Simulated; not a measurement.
# Er2Cl6, PBEsol: a self-consistent calculation at fixed positions

Program: an electronic-structure code (development build), plane waves with its own PAW datasets. The cell is a known structure type with other elements put in, at an estimated volume. It was generated, and needn't be a real material.

## Input

Lengths are in Å, energies in eV and positions fractional. Keys for the starting density, mixing and convergence are left out.

```yaml
crystal:
  lattice:
    - [6.44295434, 0.0, 0.0]
    - [-3.22147766, 5.57976552, 0.0]
    - [0.0, -3.71983971, 5.9908613]
  atoms:
    - { symbol: Er, position: [0.3333, 0.6666, 0.9999] }
    - { symbol: Er, position: [0.6667, 0.3334, 0.0001] }
    - { symbol: Cl, position: [0.7334, 0.1572, 0.2373] }
    - { symbol: Cl, position: [0.0801, 0.8135, 0.2373] }
    - { symbol: Cl, position: [0.4238, 0.5039, 0.2373] }
    - { symbol: Cl, position: [0.2666, 0.8428, 0.7627] }
    - { symbol: Cl, position: [0.9199, 0.1865, 0.7627] }
    - { symbol: Cl, position: [0.5762, 0.4961, 0.7627] }
kpoints:
  mp_grid: { grid: [4, 4, 3], shift: [0.0, 0.0, 0.5] }
magnetization:
  spin_polarized: false
scf:
  occupations: { method: fermi_dirac }
  lower_state_search: "off"
hamiltonian:
  pseudopotentials: { kind: paw }
  xc: pbesol
basis:
  ecutwfc: 420
```

## Result

- Free energy: -30325.3977 eV per cell, -3790.6747 eV per atom (its zero depends on the PAW datasets)
- Energy extrapolated to zero smearing: -30324.7917 eV per cell
- Valence electrons: 86
- k-points at the start of the run: 26
- Spin: not polarised

Electrons near each atom are the smooth valence density's integral over a sphere (radii in Å: Er 1.40, Cl 1.28). The spheres may overlap, only waves up to 11 Å⁻¹ are summed, and the values aren't ionic charges.

| Atom | Electrons |
|---|---|
| Er 1 | 20.12 |
| Er 2 | 20.12 |
| Cl 3 | 6.25 |
| Cl 4 | 6.25 |
| Cl 5 | 6.25 |
| Cl 6 | 6.25 |
| Cl 7 | 6.25 |
| Cl 8 | 6.25 |

Long-wave Fourier components of the smooth valence density, as the integral over the cell of the density times exp(-iG·r), in electrons:

| h k l | d, Å | Re | Im |
|---|---|---|---|
| 0 0 1 | 5.991 | 41.3 | 0.00 |
| 0 1 -1 | 5.329 | -19.9 | 0.00 |
| 1 0 0 | 5.329 | -19.9 | 0.00 |
| 1 -1 0 | 5.329 | -19.9 | 0.00 |
| 0 1 0 | 4.740 | -18.6 | 0.00 |
| 1 -1 1 | 4.740 | -18.6 | 0.00 |
| 1 0 -1 | 4.740 | -18.6 | 0.00 |
| 0 1 -2 | 3.500 | -15.4 | 0.00 |
| 1 0 1 | 3.500 | -15.4 | 0.00 |
| 1 -1 -1 | 3.500 | -15.4 | 0.00 |
| 1 -2 1 | 3.221 | 18.7 | 0.00 |
| 1 1 -1 | 3.221 | 18.7 | 0.00 |
| 2 -1 0 | 3.221 | 18.7 | 0.00 |
| 0 1 1 | 3.022 | -13.8 | 0.00 |

This state isn't known to be the ground state. Spin polarisation was switched off, and a magnetic state may lie much lower.
